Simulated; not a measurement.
# TlSnF4, PBE: a self-consistent calculation at fixed positions

Program: an electronic-structure code (development build), plane waves with its own PAW datasets. The cell is a known structure type with other elements put in, then strained and with its atoms displaced. It was generated, and needn't be a real material.

## Input

Lengths are in Å, energies in eV and positions fractional. Keys for the starting density, mixing and convergence are left out.

```yaml
crystal:
  lattice:
    - [3.799591, -0.051298, 0.054215]
    - [-0.051298, 3.706487, 0.02321]
    - [0.095286, 0.040793, 6.535801]
  atoms:
    - { symbol: Tl, position: [0.500922, 0.4959, 0.506671] }
    - { symbol: Sn, position: [0.022012, 0.99894, 0.982636] }
    - { symbol: F, position: [0.4951, 0.988523, 0.009345] }
    - { symbol: F, position: [0.998894, 0.501582, 0.999418] }
    - { symbol: F, position: [0.98463, 0.96917, 0.275453] }
    - { symbol: F, position: [0.012279, 0.015202, 0.725902] }
kpoints:
  mp_grid: { grid: [5, 5, 3], shift: [0.0, 0.5, 0.5] }
magnetization:
  spin_polarized: false
scf:
  occupations: { method: fermi_dirac }
  lower_state_search: "off"
hamiltonian:
  pseudopotentials: { kind: paw }
  xc: pbe
basis:
  ecutwfc: 420
```

## Result

- Free energy: -20698.5355 eV per cell, -3449.7559 eV per atom (its zero depends on the PAW datasets)
- Energy extrapolated to zero smearing: -20698.5155 eV per cell
- Valence electrons: 55
- k-points at the start of the run: 38
- Spin: not polarised

Electrons near each atom are the smooth valence density's integral over a sphere (radii in Å: Tl 1.40, Sn 1.40, F 0.96). The spheres may overlap, only waves up to 11 Å⁻¹ are summed, and the values aren't ionic charges.

| Atom | Electrons |
|---|---|
| Tl 1 | 11.17 |
| Sn 2 | 14.46 |
| F 3 | 6.90 |
| F 4 | 6.93 |
| F 5 | 6.75 |
| F 6 | 6.92 |

Long-wave Fourier components of the smooth valence density, as its integral over the cell times exp(-iG·r), in electrons:

| h k l | d, Å | Re | Im |
|---|---|---|---|
| 0 0 1 | 6.533 | 11.9 | 1.36 |
| 1 0 0 | 3.797 | 12.9 | -1.28 |
| 0 1 0 | 3.705 | 12.9 | 0.92 |
| 1 0 1 | 3.325 | 15.6 | -0.44 |
| 0 0 2 | 3.267 | 16.3 | 0.69 |
| 1 0 -1 | 3.242 | 13.1 | -2.30 |
| 0 1 1 | 3.241 | 15.8 | 0.94 |
| 0 1 -1 | 3.205 | 12.4 | 0.31 |
| 1 -1 0 | 2.689 | 13.4 | -1.54 |
| 1 1 0 | 2.616 | 12.8 | -0.76 |
| 1 0 2 | 2.513 | -8.28 | 1.55 |
| 1 -1 1 | 2.497 | -10.4 | 0.65 |
| 1 -1 -1 | 2.477 | -9.51 | -1.91 |
| 0 1 2 | 2.466 | -8.38 | 1.25 |

This state isn't known to be the ground state.
